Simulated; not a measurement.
# Cu4Te4Ga2Eu2O4, PBE: a self-consistent calculation at fixed positions

Program: an electronic-structure code (development build), plane waves with its own PAW datasets. The cell is a stack of two films. It was generated, and needn't be a real material.

## Input

Lengths are in Å, energies in eV and positions fractional. Keys for the starting density, mixing and convergence are left out.

```yaml
crystal:
  lattice:
    - [6.589796, -0.011833, 0.00947]
    - [1.756801, -5.713444, 0.006079]
    - [0.013546, -0.005856, 9.373463]
  atoms:
    - { symbol: Cu, position: [0.221407, 0.30232, 0.034477] }
    - { symbol: Cu, position: [0.027936, 0.380874, 0.459666] }
    - { symbol: Te, position: [0.157829, 0.598214, 0.257832] }
    - { symbol: Te, position: [0.720293, 0.308648, 0.397494] }
    - { symbol: Te, position: [0.342215, 0.973177, 0.547748] }
    - { symbol: Te, position: [0.512578, 0.901339, 0.10473] }
    - { symbol: Ga, position: [0.416537, 0.694884, 0.321931] }
    - { symbol: Ga, position: [0.835293, 0.978753, 0.18355] }
    - { symbol: Cu, position: [0.150425, 0.489104, 0.76986] }
    - { symbol: Cu, position: [0.064352, 0.01275, 0.942661] }
    - { symbol: Eu, position: [0.698122, 0.217066, 0.676508] }
    - { symbol: Eu, position: [0.612208, 0.723745, 0.845802] }
    - { symbol: O, position: [0.562362, 0.905627, 0.659223] }
    - { symbol: O, position: [0.444272, 0.434083, 0.813606] }
    - { symbol: O, position: [0.872872, 0.521659, 0.701839] }
    - { symbol: O, position: [0.773945, 0.031063, 0.89825] }
kpoints:
  mp_grid: { grid: [3, 3, 2], shift: [0.0, 0.5, 0.5] }
magnetization:
  spin_polarized: false
scf:
  occupations: { method: fermi_dirac }
  lower_state_search: "off"
hamiltonian:
  pseudopotentials: { kind: paw }
  xc: pbe
basis:
  ecutwfc: 420
```

## Result

- Free energy: -81772.8333 eV per cell, -5110.8021 eV per atom (its zero depends on the PAW datasets)
- Energy extrapolated to zero smearing: -81772.0361 eV per cell
- Valence electrons: 224
- k-points at the start of the run: 9
- Spin: not polarised

Electrons near each atom are the smooth valence density's integral over a sphere (radii in Å: Cu 1.40, Te 1.40, Ga 1.40, Eu 1.40, O 0.95). The spheres may overlap, only waves up to 11 Å⁻¹ are summed, and the values aren't ionic charges.

| Atom | Electrons |
|---|---|
| Cu 1 | 18.26 |
| Cu 2 | 18.58 |
| Te 3 | 14.60 |
| Te 4 | 14.40 |
| Te 5 | 14.69 |
| Te 6 | 14.41 |
| Ga 7 | 12.75 |
| Ga 8 | 11.99 |
| Cu 9 | 18.66 |
| Cu 10 | 18.42 |
| Eu 11 | 14.96 |
| Eu 12 | 15.09 |
| O 13 | 5.97 |
| O 14 | 5.62 |
| O 15 | 5.61 |
| O 16 | 5.57 |

Long-wave Fourier components of the smooth valence density, as its integral over the cell times exp(-iG·r), in electrons:

| h k l | d, Å | Re | Im |
|---|---|---|---|
| 0 0 1 | 9.373 | 8.16 | 11.5 |
| 1 0 0 | 6.295 | 5.33 | -13.1 |
| 0 1 0 | 5.710 | -2.63 | -12.9 |
| 1 0 1 | 5.232 | -6.08 | -16.2 |
| 1 0 -1 | 5.220 | 13.2 | -10.3 |
| 1 1 0 | 5.035 | -16.4 | -6.58 |
| 0 1 1 | 4.879 | 36.4 | 7.82 |
| 0 1 -1 | 4.874 | 15.9 | 17.5 |
| 0 0 2 | 4.687 | -4.48 | 13.9 |
| 1 1 1 | 4.441 | -4.65 | 5.79 |
| 1 1 -1 | 4.430 | -8.98 | 28.8 |
| 1 0 2 | 3.764 | 14.1 | -2.41 |
| 1 0 -2 | 3.755 | 13.1 | -31.5 |
| 1 -1 0 | 3.718 | -23.8 | 54.4 |

This state isn't known to be the ground state.
